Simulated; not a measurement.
# Ag2P2Cl2H2, PBEsol: a self-consistent calculation at fixed positions

Program: an electronic-structure code (development build), plane waves with its own PAW datasets. The cell is a known structure type with other elements put in, at an estimated volume. It was generated, and needn't be a real material.

## Input

Lengths are in Å, energies in eV and positions fractional. Keys for the starting density, mixing and convergence are left out.

```yaml
crystal:
  lattice:
    - [3.756704, 0.0, 0.0]
    - [-1.878352, 3.253401, 0.0]
    - [0.0, 0.0, 10.487056]
  atoms:
    - { symbol: Ag, position: [0.3333, 0.6667, 0.00791] }
    - { symbol: Ag, position: [0.6666, 0.3333, 0.50791] }
    - { symbol: P, position: [0.0, 0.0, 0.0892] }
    - { symbol: P, position: [0.0, 0.0, 0.5892] }
    - { symbol: Cl, position: [0.3333, 0.6667, 0.3433] }
    - { symbol: Cl, position: [0.6666, 0.3333, 0.8433] }
    - { symbol: H, position: [0.0, 0.0, 0.18] }
    - { symbol: H, position: [0.0, 0.0, 0.68] }
kpoints:
  mp_grid: { grid: [6, 6, 2], shift: [0.0, 0.0, 0.0] }
magnetization:
  spin_polarized: false
scf:
  occupations: { method: fermi_dirac }
  lower_state_search: "off"
hamiltonian:
  pseudopotentials: { kind: paw }
  xc: pbesol
basis:
  ecutwfc: 420
```

## Result

- Free energy: -18666.0608 eV per cell, -2333.2576 eV per atom (its zero depends on the PAW datasets)
- Energy extrapolated to zero smearing: -18666.0017 eV per cell
- Valence electrons: 64
- k-points at the start of the run: 26
- Spin: not polarised

Electrons near each atom are the smooth valence density's integral over a sphere (radii in Å: Ag 1.40, P 1.39, Cl 1.28, H 0.66). The spheres may overlap, only waves up to 11 Å⁻¹ are summed, and the values aren't ionic charges.

| Atom | Electrons |
|---|---|
| Ag 1 | 18.31 |
| Ag 2 | 18.31 |
| P 3 | 5.30 |
| P 4 | 5.30 |
| Cl 5 | 6.15 |
| Cl 6 | 6.15 |
| H 7 | 1.20 |
| H 8 | 1.20 |

Long-wave Fourier components of the smooth valence density, as its integral over the cell times exp(-iG·r), in electrons:

| h k l | d, Å | Re | Im |
|---|---|---|---|
| 0 0 2 | 5.244 | 30.1 | -0.58 |
| 1 0 0 | 3.253 | -11.6 | -0.01 |
| 1 -1 0 | 3.253 | -11.6 | -0.01 |
| 0 1 0 | 3.253 | -11.5 | 0.00 |
| 1 0 1 | 3.107 | -6.48 | -18.7 |
| 1 0 -1 | 3.107 | 6.49 | -18.7 |
| 1 -1 1 | 3.107 | 6.48 | 18.7 |
| 1 -1 -1 | 3.107 | -6.49 | 18.7 |
| 0 1 1 | 3.107 | 6.48 | 18.7 |
| 0 1 -1 | 3.107 | -6.48 | 18.7 |
| 1 0 2 | 2.764 | -10.1 | -5.26 |
| 1 0 -2 | 2.764 | -10.1 | 5.25 |
| 1 -1 2 | 2.764 | -10.1 | -5.26 |
| 1 -1 -2 | 2.764 | -10.1 | 5.25 |

This state isn't known to be the ground state.
